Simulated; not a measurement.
# H2BaPb2, a composed functional: a self-consistent calculation at fixed positions

Program: an electronic-structure code (development build), plane waves with its own PAW datasets. The cell is a known structure type with other elements put in, at an estimated volume. It was generated, and needn't be a real material.

## Input

Lengths are in Å, energies in eV and positions fractional. Keys for the starting density, mixing and convergence are left out.

```yaml
crystal:
  lattice:
    - [2.510787, 4.348807, 0.0]
    - [-2.510787, 4.348807, 0.0]
    - [0.0, 0.0, 5.432405]
  atoms:
    - { symbol: H, position: [0.3333, 0.3334, 0.1232] }
    - { symbol: H, position: [0.6667, 0.6666, 0.8768] }
    - { symbol: Ba, position: [0.0, 0.0, 0.0] }
    - { symbol: Pb, position: [0.3333, 0.3334, 0.468] }
    - { symbol: Pb, position: [0.6667, 0.6666, 0.532] }
kpoints:
  mp_grid: { grid: [4, 4, 4], shift: [0.0, 0.0, 0.0] }
magnetization:
  spin_polarized: false
scf:
  occupations: { method: tetrahedron }
  lower_state_search: "off"
hamiltonian:
  pseudopotentials: { kind: paw }
  xc: { exchange: { rpbe: 0.62, rpw86: 0.38 }, correlation: lyp }
basis:
  ecutwfc: 420
```

## Result

- Free energy: -29868.2725 eV per cell, -5973.6545 eV per atom (its zero depends on the PAW datasets)
- Valence electrons: 40
- k-points at the start of the run: 24
- Spin: not polarised

Electrons near each atom are the smooth valence density's integral over a sphere (radii in Å: H 0.66, Ba 1.40, Pb 1.40). The spheres may overlap, only waves up to 11 Å⁻¹ are summed, and the values aren't ionic charges.

| Atom | Electrons |
|---|---|
| H 1 | 0.67 |
| H 2 | 0.67 |
| Ba 3 | 7.33 |
| Pb 4 | 12.25 |
| Pb 5 | 12.25 |

Long-wave Fourier components of the smooth valence density, as its integral over the cell times exp(-iG·r), in electrons:

| h k l | d, Å | Re | Im |
|---|---|---|---|
| 0 0 1 | 5.432 | -14.1 | 0.00 |
| 0 1 0 | 4.349 | -5.38 | 0.00 |
| 1 0 0 | 4.349 | -5.38 | 0.00 |
| 1 1 0 | 4.349 | -5.38 | 0.00 |
| 0 1 1 | 3.395 | 8.02 | 0.00 |
| 0 1 -1 | 3.395 | 15.7 | 0.00 |
| 1 0 1 | 3.395 | 8.01 | 0.00 |
| 1 0 -1 | 3.395 | 15.7 | 0.00 |
| 1 1 1 | 3.395 | 15.7 | 0.00 |
| 1 1 -1 | 3.395 | 8.01 | 0.00 |
| 0 0 2 | 2.716 | 15.4 | 0.00 |
| 1 2 0 | 2.511 | 15.7 | 0.00 |
| 1 -1 0 | 2.511 | 15.7 | 0.00 |
| 2 1 0 | 2.511 | 15.7 | 0.00 |

This state isn't known to be the ground state.
